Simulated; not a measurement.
# Ga4Ca4N3, a composed functional: a self-consistent calculation at fixed positions

Program: an electronic-structure code (development build), plane waves with its own PAW datasets. The cell is a crystal's, with a point defect. It was generated, and needn't be a real material.

## Input

Lengths are in Å, energies in eV and positions fractional. Keys for the starting density, mixing and convergence are left out.

```yaml
crystal:
  lattice:
    - [7.05413, -0.150366, 0.050687]
    - [-0.075183, 3.543236, -0.023816]
    - [0.053655, -0.050421, 7.618573]
  atoms:
    - { symbol: Ga, position: [0.993458, 0.489232, 0.086951] }
    - { symbol: Ga, position: [0.502946, 0.5188, 0.08229] }
    - { symbol: Ga, position: [0.248836, 0.993715, 0.915466] }
    - { symbol: Ga, position: [0.746508, 0.996504, 0.916983] }
    - { symbol: Ca, position: [0.999873, 0.502439, 0.647831] }
    - { symbol: Ca, position: [0.502795, 0.490144, 0.651233] }
    - { symbol: Ca, position: [0.251426, 0.013414, 0.347539] }
    - { symbol: Ca, position: [0.760318, 0.008346, 0.339995] }
    - { symbol: "N", position: [0.988699, 0.503303, 0.334006] }
    - { symbol: "N", position: [0.256314, 0.006947, 0.67155] }
    - { symbol: "N", position: [0.747169, 0.997201, 0.673768] }
kpoints:
  mp_grid: { grid: [3, 5, 3], shift: [0.5, 0.0, 0.0] }
magnetization:
  spin_polarized: false
scf:
  occupations: { method: cold, width: 0.0112 }
  lower_state_search: "off"
hamiltonian:
  pseudopotentials: { kind: paw }
  xc: { exchange: { slater: 0.35, rpw86: 0.65 }, correlation: lyp }
basis:
  ecutwfc: 420
```

## Result

- Free energy: -23438.5570 eV per cell, -2130.7779 eV per atom (its zero depends on the PAW datasets)
- Energy extrapolated to zero smearing: -23438.5569 eV per cell
- Valence electrons: 107
- k-points at the start of the run: 23
- Spin: not polarised

Electrons near each atom are the smooth valence density's integral over a sphere (radii in Å: Ga 1.40, Ca 1.40, N 1.02). The spheres may overlap, only waves up to 11 Å⁻¹ are summed, and the values aren't ionic charges.

| Atom | Electrons |
|---|---|
| Ga 1 | 12.28 |
| Ga 2 | 11.95 |
| Ga 3 | 12.28 |
| Ga 4 | 12.36 |
| Ca 5 | 8.66 |
| Ca 6 | 8.67 |
| Ca 7 | 8.58 |
| Ca 8 | 8.65 |
| N 9 | 4.86 |
| N 10 | 4.85 |
| N 11 | 4.85 |

Long-wave Fourier components of the smooth valence density, as its integral over the cell times exp(-iG·r), in electrons:

| h k l | d, Å | Re | Im |
|---|---|---|---|
| 0 0 1 | 7.617 | 14.6 | 3.85 |
| 1 0 0 | 7.049 | 4.78 | 1.22 |
| 1 0 1 | 5.210 | -2.22 | -4.19 |
| 1 0 -1 | 5.138 | -3.75 | 5.66 |
| 0 0 2 | 3.809 | 4.22 | -4.02 |
| 0 1 0 | 3.541 | 3.94 | -0.07 |
| 2 0 0 | 3.524 | -3.83 | 1.34 |
| 1 0 2 | 3.370 | -1.40 | 3.12 |
| 1 0 -2 | 3.332 | -2.62 | -3.84 |
| 0 1 -1 | 3.227 | -0.73 | -7.66 |
| 1 -1 0 | 3.219 | -3.49 | 0.32 |
| 2 0 1 | 3.216 | 2.83 | -10.1 |
| 0 1 1 | 3.195 | -1.43 | 10.7 |
| 2 0 -1 | 3.182 | -0.62 | 8.36 |

This state isn't known to be the ground state.
